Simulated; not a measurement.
# Nd2Co2SiC, r2SCAN: a self-consistent calculation at fixed positions

Program: an electronic-structure code (development build), plane waves with its own PAW datasets. The cell is strained, with displaced atoms. It was generated, and needn't be a real material.

## Input

Lengths are in Å, energies in eV and positions fractional. Keys for the starting density, mixing and convergence are left out.

```yaml
crystal:
  lattice:
    - [-1.942417, 3.096763, 4.300678]
    - [3.998981, 0.018449, 0.038374]
    - [1.97068, 3.162302, -4.33291]
  atoms:
    - { symbol: Nd, position: [0.297071, 0.772158, 0.673257], spin: 3.0 }
    - { symbol: Nd, position: [0.709538, 0.226072, 0.305784], spin: 3.0 }
    - { symbol: Co, position: [0.776904, 0.494702, 0.759286], spin: 3.0 }
    - { symbol: Co, position: [0.252047, 0.543515, 0.232789], spin: 3.0 }
    - { symbol: Si, position: [0.005061, 0.95273, 0.000731], spin: 0.0 }
    - { symbol: C, position: [0.510375, 0.464679, 0.500613], spin: 0.0 }
kpoints:
  mp_grid: { grid: [4, 5, 4], shift: [0.5, 0.5, 0.0] }
magnetization:
  spin_polarized: true
scf:
  occupations: { method: fermi_dirac }
hamiltonian:
  pseudopotentials: { kind: paw }
  xc: r2scan
basis:
  ecutwfc: 500
```

## Result

- Free energy: -25846.0217 eV per cell, -4307.6703 eV per atom (its zero depends on the PAW datasets)
- Energy extrapolated to zero smearing: -25845.9341 eV per cell
- Valence electrons: 70
- k-points at the start of the run: 40
- Spin: collinear
- Total spin moment of the cell: about 6.5 μB

Electrons near each atom are the smooth valence density's integral over a sphere (radii in Å: Nd 1.40, Co 1.39, Si 1.40, C 1.06). The spheres may overlap, only waves up to 11 Å⁻¹ are summed, and the values aren't ionic charges. The spin moments are the program's own, from other spheres that don't overlap.

| Atom | Electrons | Spin moment, μB |
|---|---|---|
| Nd 1 | 11.56 | 3.12 |
| Nd 2 | 11.57 | 3.06 |
| Co 3 | 17.40 | -0.11 |
| Co 4 | 17.41 | -0.20 |
| Si 5 | 3.41 | -0.02 |
| C 6 | 4.40 | -0.01 |

Long-wave Fourier components of the smooth valence density, as its integral over the cell times exp(-iG·r), in electrons:

| h k l | d, Å | Re | Im |
|---|---|---|---|
| 0 0 1 | 5.101 | -6.60 | -0.50 |
| 1 0 0 | 5.049 | -3.99 | 0.04 |
| 1 0 -1 | 4.335 | 20.2 | -2.40 |
| 0 1 0 | 3.658 | -25.9 | 3.24 |
| 1 -1 -1 | 3.604 | -20.0 | -0.67 |
| 0 1 1 | 3.384 | -8.49 | -0.17 |
| 1 -1 0 | 3.355 | -17.0 | -1.05 |
| 1 0 1 | 3.129 | -8.13 | 2.09 |
| 0 1 -1 | 2.682 | 6.83 | 0.92 |
| 1 1 0 | 2.681 | 14.8 | -0.02 |
| 1 -1 -2 | 2.654 | 10.5 | -1.83 |
| 1 0 -2 | 2.635 | 10.2 | -1.65 |
| 2 -1 -1 | 2.625 | 4.68 | -1.34 |
| 2 0 -1 | 2.613 | 9.10 | -1.08 |

This state isn't known to be the ground state. An open f shell has many self-consistent states, and a run often ends in a higher one.
